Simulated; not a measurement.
# O8Te2Se2, r2SCAN: a self-consistent calculation at fixed positions

Program: an electronic-structure code (development build), plane waves with its own PAW datasets. The cell is a slab in vacuum. It was generated, and needn't be a real material.

## Input

Lengths are in Å, energies in eV and positions fractional. Keys for the starting density, mixing and convergence are left out.

```yaml
crystal:
  lattice:
    - [6.623485, 0.0, 0.0]
    - [3.107236, -6.684214, 0.0]
    - [0.0, 0.0, 19.92844964]
  atoms:
    - { symbol: O, position: [0.767714, 0.819193, 0.42843236] }
    - { symbol: Te, position: [0.097607, 0.799552, 0.42744264] }
    - { symbol: O, position: [0.191132, 0.61731, 0.52216594] }
    - { symbol: O, position: [0.008954, 0.988454, 0.49406736] }
    - { symbol: O, position: [0.411495, 0.803839, 0.4265259] }
    - { symbol: O, position: [0.698188, 0.611361, 0.52366928] }
    - { symbol: Se, position: [0.307408, 0.364627, 0.5302076] }
    - { symbol: Te, position: [0.85189, 0.301048, 0.48229115] }
    - { symbol: O, position: [0.867889, 0.260014, 0.5734741] }
    - { symbol: O, position: [0.535844, 0.288935, 0.48439849] }
    - { symbol: O, position: [0.157428, 0.302884, 0.480828] }
    - { symbol: Se, position: [0.576898, 0.826666, 0.4807309] }
kpoints:
  mp_grid: { grid: [3, 3, 1], shift: [0.5, 0.5, 0.0] }
magnetization:
  spin_polarized: false
scf:
  occupations: { method: fermi_dirac, width: 0.0217 }
  lower_state_search: "off"
hamiltonian:
  pseudopotentials: { kind: paw }
  xc: r2scan
efield:
  axis: 3
  dipole_correction: true
basis:
  ecutwfc: 500
```

## Result

- Free energy: -29480.6326 eV per cell, -2456.7194 eV per atom (its zero depends on the PAW datasets)
- Energy extrapolated to zero smearing: -29480.6326 eV per cell
- Valence electrons: 112
- k-points at the start of the run: 5
- Spin: not polarised

Electrons near each atom are the smooth valence density's integral over a sphere (radii in Å: O 0.95, Te 1.40, Se 1.40). The spheres may overlap, only waves up to 11 Å⁻¹ are summed, and the values aren't ionic charges.

| Atom | Electrons |
|---|---|
| O 1 | 5.91 |
| Te 2 | 14.26 |
| O 3 | 5.72 |
| O 4 | 5.76 |
| O 5 | 5.95 |
| O 6 | 5.77 |
| Se 7 | 17.33 |
| Te 8 | 14.45 |
| O 9 | 5.65 |
| O 10 | 5.87 |
| O 11 | 5.98 |
| Se 12 | 17.55 |

Long-wave Fourier components of the smooth valence density, as the integral over the cell of the density times exp(-iG·r), in electrons:

| h k l | d, Å | Re | Im |
|---|---|---|---|
| 0 0 1 | 19.928 | -107 | -9.81 |
| 0 0 2 | 9.964 | 91.8 | 17.1 |
| 0 1 0 | 6.684 | -5.11 | 3.67 |
| 0 0 3 | 6.643 | -71.3 | -20.3 |
| 0 1 1 | 6.337 | 18.4 | -9.03 |
| 0 1 -1 | 6.337 | -7.10 | 4.98 |
| 1 0 0 | 6.006 | 4.66 | -0.17 |
| 1 1 0 | 5.862 | 3.21 | -1.61 |
| 1 0 1 | 5.751 | -3.88 | -1.39 |
| 1 0 -1 | 5.751 | -3.40 | 1.37 |
| 1 1 1 | 5.624 | -2.10 | 0.07 |
| 1 1 -1 | 5.624 | -2.29 | 3.44 |
| 0 1 2 | 5.551 | -29.0 | 10.4 |
| 0 1 -2 | 5.551 | 15.1 | -15.1 |

This state isn't known to be the ground state.
